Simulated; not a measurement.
# La3In, r2SCAN: a self-consistent calculation at fixed positions

Program: an electronic-structure code (development build), plane waves with its own PAW datasets. The cell is strained, with displaced atoms. It was generated, and needn't be a real material.

## Input

Lengths are in Å, energies in eV and positions fractional. Keys for the starting density, mixing and convergence are left out.

```yaml
crystal:
  lattice:
    - [5.120783, 0.007543, 0.015823]
    - [0.007543, 5.107473, 0.00888]
    - [0.015823, 0.00888, 5.108595]
  atoms:
    - { symbol: La, position: [0.939106, 0.49717, 0.553282] }
    - { symbol: La, position: [0.490423, 0.958175, 0.541785] }
    - { symbol: La, position: [0.479769, 0.503394, 0.072801] }
    - { symbol: In, position: [0.012028, 0.023589, 0.982556] }
kpoints:
  mp_grid: { grid: [4, 4, 4], shift: [0.0, 0.5, 0.5] }
magnetization:
  spin_polarized: false
scf:
  occupations: { method: fermi_dirac, width: 0.0122 }
  lower_state_search: "off"
hamiltonian:
  pseudopotentials: { kind: paw }
  xc: r2scan
basis:
  ecutwfc: 500
```

## Result

- Free energy: -24406.9783 eV per cell, -6101.7446 eV per atom (its zero depends on the PAW datasets)
- Energy extrapolated to zero smearing: -24406.9763 eV per cell
- Valence electrons: 46
- k-points at the start of the run: 32
- Spin: not polarised

Electrons near each atom are the smooth valence density's integral over a sphere (radii in Å: La 1.40, In 1.40). The spheres may overlap, only waves up to 11 Å⁻¹ are summed, and the values aren't ionic charges.

| Atom | Electrons |
|---|---|
| La 1 | 8.29 |
| La 2 | 8.29 |
| La 3 | 8.27 |
| In 4 | 11.49 |

Long-wave Fourier components of the smooth valence density, as its integral over the cell times exp(-iG·r), in electrons:

| h k l | d, Å | Re | Im |
|---|---|---|---|
| 1 0 0 | 5.121 | 2.69 | 0.58 |
| 0 0 1 | 5.109 | 3.02 | 2.29 |
| 0 1 0 | 5.107 | 2.80 | 0.40 |
| 1 0 1 | 3.628 | 3.80 | 0.68 |
| 1 1 0 | 3.622 | 4.08 | -5.10 |
| 0 1 1 | 3.618 | 3.96 | 0.42 |
| 1 -1 0 | 3.611 | 4.02 | 0.60 |
| 0 1 -1 | 3.606 | 4.24 | -5.25 |
| 1 0 -1 | 3.605 | 5.40 | -6.23 |
| 1 1 1 | 2.964 | 18.7 | -1.69 |
| 1 -1 1 | 2.951 | 18.1 | -1.39 |
| 1 -1 -1 | 2.946 | 17.2 | 4.54 |
| 1 1 -1 | 2.945 | 16.2 | 4.27 |
| 2 0 0 | 2.560 | 14.1 | 2.05 |

This state isn't known to be the ground state.
